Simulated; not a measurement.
# S4N4C4Ca2, PBE: a self-consistent calculation at fixed positions

Program: an electronic-structure code (development build), plane waves with its own PAW datasets. The cell is a slab in vacuum. It was generated, and needn't be a real material.

## Input

Lengths are in Å, energies in eV and positions fractional. Keys for the starting density, mixing and convergence are left out.

```yaml
crystal:
  lattice:
    - [5.862179, 0.0, 0.0]
    - [-0.03463, -7.967008, 0.0]
    - [0.0, 0.0, 20.50630064]
  atoms:
    - { symbol: S, position: [0.94042, 0.330845, 0.51575293] }
    - { symbol: S, position: [0.492938, 0.172733, 0.62120783] }
    - { symbol: S, position: [0.569621, 0.672947, 0.58702634] }
    - { symbol: S, position: [0.02611, 0.825637, 0.48300775] }
    - { symbol: "N", position: [0.791436, 0.546032, 0.37879217] }
    - { symbol: "N", position: [0.006965, 0.946005, 0.61471753] }
    - { symbol: "N", position: [0.351491, 0.456582, 0.46101674] }
    - { symbol: "N", position: [0.518574, 0.051058, 0.48751803] }
    - { symbol: C, position: [0.327327, 0.601332, 0.61897486] }
    - { symbol: C, position: [0.011856, 0.907161, 0.556754] }
    - { symbol: C, position: [0.190658, 0.395082, 0.486057] }
    - { symbol: C, position: [0.495694, 0.105057, 0.54533327] }
    - { symbol: Ca, position: [0.635313, 0.252473, 0.39392943] }
    - { symbol: Ca, position: [0.520979, 0.759103, 0.44622766] }
kpoints:
  mp_grid: { grid: [3, 3, 1], shift: [0.0, 0.5, 0.0] }
magnetization:
  spin_polarized: false
scf:
  occupations: { method: fermi_dirac }
hamiltonian:
  pseudopotentials: { kind: paw }
  xc: pbe
basis:
  ecutwfc: 420
```

## Result

- Free energy: -9774.3352 eV per cell, -698.1668 eV per atom (its zero depends on the PAW datasets)
- Energy extrapolated to zero smearing: -9774.1699 eV per cell
- Valence electrons: 80
- k-points at the start of the run: 5
- Spin: not polarised

Electrons near each atom are the smooth valence density's integral over a sphere (radii in Å: S 1.32, N 1.02, C 1.06, Ca 1.40). The spheres may overlap, only waves up to 11 Å⁻¹ are summed, and the values aren't ionic charges.

| Atom | Electrons |
|---|---|
| S 1 | 5.51 |
| S 2 | 5.49 |
| S 3 | 5.47 |
| S 4 | 5.63 |
| N 5 | 4.30 |
| N 6 | 5.06 |
| N 7 | 5.32 |
| N 8 | 5.16 |
| C 9 | 3.41 |
| C 10 | 4.65 |
| C 11 | 4.76 |
| C 12 | 4.46 |
| Ca 13 | 8.31 |
| Ca 14 | 8.32 |

Long-wave Fourier components of the smooth valence density, as the integral over the cell of the density times exp(-iG·r), in electrons:

| h k l | d, Å | Re | Im |
|---|---|---|---|
| 0 0 1 | 20.506 | -69.4 | 1.16 |
| 0 0 2 | 10.253 | 43.3 | -0.41 |
| 0 1 0 | 7.967 | -0.13 | 0.13 |
| 0 1 1 | 7.426 | -3.24 | 6.57 |
| 0 1 -1 | 7.426 | 2.35 | -7.81 |
| 0 0 3 | 6.835 | -14.8 | -2.63 |
| 0 1 2 | 6.291 | 5.65 | -9.16 |
| 0 1 -2 | 6.291 | -2.18 | 12.4 |
| 1 0 0 | 5.862 | -14.5 | 4.59 |
| 1 0 1 | 5.636 | 19.4 | -0.16 |
| 1 0 -1 | 5.636 | 4.92 | -5.22 |
| 0 1 3 | 5.188 | -5.19 | 7.45 |
| 0 1 -3 | 5.188 | -0.37 | -11.5 |
| 0 0 4 | 5.127 | -4.19 | 6.49 |

This state isn't known to be the ground state.
